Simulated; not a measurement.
# IBi2SmO4, PBE: a self-consistent calculation at fixed positions

Program: an electronic-structure code (development build), plane waves with its own PAW datasets. The cell is a known structure type with other elements put in, then strained and with its atoms displaced. It was generated, and needn't be a real material.

## Input

Lengths are in Å, energies in eV and positions fractional. Keys for the starting density, mixing and convergence are left out.

```yaml
crystal:
  lattice:
    - [3.62509, -0.071581, -0.003946]
    - [-0.071581, 3.90618, 0.021414]
    - [-0.009679, 0.052519, 9.951749]
  atoms:
    - { symbol: I, position: [0.029226, 0.061503, 0.509097] }
    - { symbol: Bi, position: [0.511712, 0.490813, 0.74762] }
    - { symbol: Bi, position: [0.458923, 0.451974, 0.282299] }
    - { symbol: Sm, position: [0.04373, 0.024994, 0.997282] }
    - { symbol: O, position: [0.555986, 0.997759, 0.845058] }
    - { symbol: O, position: [0.047576, 0.474395, 0.865342] }
    - { symbol: O, position: [0.528352, 0.964831, 0.143313] }
    - { symbol: O, position: [0.967396, 0.488768, 0.152155] }
kpoints:
  mp_grid: { grid: [5, 5, 2], shift: [0.0, 0.0, 0.0] }
magnetization:
  spin_polarized: false
scf:
  occupations: { method: fermi_dirac }
  lower_state_search: "off"
hamiltonian:
  pseudopotentials: { kind: paw }
  xc: pbe
basis:
  ecutwfc: 420
```

## Result

- Free energy: -42818.6770 eV per cell, -5352.3346 eV per atom (its zero depends on the PAW datasets)
- Energy extrapolated to zero smearing: -42818.3282 eV per cell
- Valence electrons: 87
- k-points at the start of the run: 26
- Spin: not polarised

Electrons near each atom are the smooth valence density's integral over a sphere (radii in Å: I 1.40, Bi 1.40, Sm 1.40, O 0.95). The spheres may overlap, only waves up to 11 Å⁻¹ are summed, and the values aren't ionic charges.

| Atom | Electrons |
|---|---|
| I 1 | 15.17 |
| Bi 2 | 12.93 |
| Bi 3 | 12.70 |
| Sm 4 | 13.86 |
| O 5 | 5.74 |
| O 6 | 5.78 |
| O 7 | 5.63 |
| O 8 | 5.65 |

Long-wave Fourier components of the smooth valence density, as its integral over the cell times exp(-iG·r), in electrons:

| h k l | d, Å | Re | Im |
|---|---|---|---|
| 0 0 1 | 9.951 | 10.1 | 1.27 |
| 0 0 2 | 4.976 | -1.54 | 2.93 |
| 0 1 0 | 3.904 | 2.82 | -9.77 |
| 0 1 1 | 3.647 | 0.26 | 4.30 |
| 1 0 0 | 3.623 | 3.15 | -4.43 |
| 0 1 -1 | 3.621 | 1.80 | 2.48 |
| 1 0 -1 | 3.406 | 2.18 | 1.03 |
| 1 0 1 | 3.403 | -0.90 | 0.81 |
| 0 0 3 | 3.317 | -13.6 | 1.21 |
| 0 1 2 | 3.087 | 34.8 | -6.53 |
| 0 1 -2 | 3.055 | 30.7 | 1.12 |
| 1 0 -2 | 2.931 | 30.7 | -0.83 |
| 1 0 2 | 2.926 | 35.0 | -6.81 |
| 1 -1 0 | 2.708 | 14.9 | 4.18 |

This state isn't known to be the ground state.
